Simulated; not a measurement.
# Cd4As6I2, PBE: a self-consistent calculation at fixed positions

Program: an electronic-structure code (development build), plane waves with its own PAW datasets. The cell is strained, with displaced atoms. It was generated, and needn't be a real material.

## Input

Lengths are in Å, energies in eV and positions fractional. Keys for the starting density, mixing and convergence are left out.

```yaml
crystal:
  lattice:
    - [4.194496, 4.815359, 0.103435]
    - [4.120279, -4.7501, 0.050652]
    - [1.305738, -0.031627, -7.699734]
  atoms:
    - { symbol: Cd, position: [0.388649, 0.085665, 0.719702] }
    - { symbol: Cd, position: [0.903326, 0.613654, 0.798009] }
    - { symbol: Cd, position: [0.609017, 0.898487, 0.281372] }
    - { symbol: Cd, position: [0.104473, 0.377166, 0.215579] }
    - { symbol: As, position: [0.170475, 0.078532, 0.03215] }
    - { symbol: As, position: [0.925191, 0.839516, 0.46444] }
    - { symbol: As, position: [0.823777, 0.917755, 0.971397] }
    - { symbol: As, position: [0.06711, 0.157658, 0.538333] }
    - { symbol: As, position: [0.795401, 0.225176, 0.751187] }
    - { symbol: As, position: [0.199575, 0.78862, 0.270163] }
    - { symbol: I, position: [0.372668, 0.620018, 0.755414] }
    - { symbol: I, position: [0.617305, 0.392906, 0.244796] }
kpoints:
  mp_grid: { grid: [3, 3, 3], shift: [0.5, 0.5, 0.0] }
magnetization:
  spin_polarized: false
scf:
  occupations: { method: cold, width: 0.0112 }
  lower_state_search: "off"
hamiltonian:
  pseudopotentials: { kind: paw }
  xc: pbe
basis:
  ecutwfc: 420
```

## Result

- Free energy: -77182.1258 eV per cell, -6431.8438 eV per atom (its zero depends on the PAW datasets)
- Energy extrapolated to zero smearing: -77182.1258 eV per cell
- Valence electrons: 204
- k-points at the start of the run: 14
- Spin: not polarised

Electrons near each atom are the smooth valence density's integral over a sphere (radii in Å: Cd 1.40, As 1.40, I 1.40). The spheres may overlap, only waves up to 11 Å⁻¹ are summed, and the values aren't ionic charges.

| Atom | Electrons |
|---|---|
| Cd 1 | 18.75 |
| Cd 2 | 18.81 |
| Cd 3 | 18.76 |
| Cd 4 | 18.77 |
| As 5 | 14.15 |
| As 6 | 14.38 |
| As 7 | 14.17 |
| As 8 | 14.30 |
| As 9 | 14.16 |
| As 10 | 14.20 |
| I 11 | 15.11 |
| I 12 | 15.10 |

Long-wave Fourier components of the smooth valence density, as its integral over the cell times exp(-iG·r), in electrons:

| h k l | d, Å | Re | Im |
|---|---|---|---|
| 0 0 1 | 7.722 | 1.96 | -0.35 |
| 1 0 0 | 6.288 | 24.7 | -0.66 |
| 0 1 0 | 6.183 | 24.3 | 1.79 |
| 1 0 1 | 5.154 | -4.69 | 2.53 |
| 0 1 1 | 5.134 | 1.13 | -0.91 |
| 1 -1 0 | 4.782 | 6.63 | 0.07 |
| 1 0 -1 | 4.639 | 5.01 | 1.25 |
| 0 1 -1 | 4.569 | -9.87 | -1.17 |
| 1 1 0 | 4.111 | -11.9 | -2.74 |
| 1 -1 -1 | 4.085 | -17.1 | 4.82 |
| 1 -1 1 | 4.046 | 19.3 | -6.06 |
| 1 1 1 | 3.877 | -4.10 | 0.79 |
| 0 0 2 | 3.861 | -60.2 | 4.73 |
| 0 1 2 | 3.465 | 5.67 | -1.38 |

This state isn't known to be the ground state.
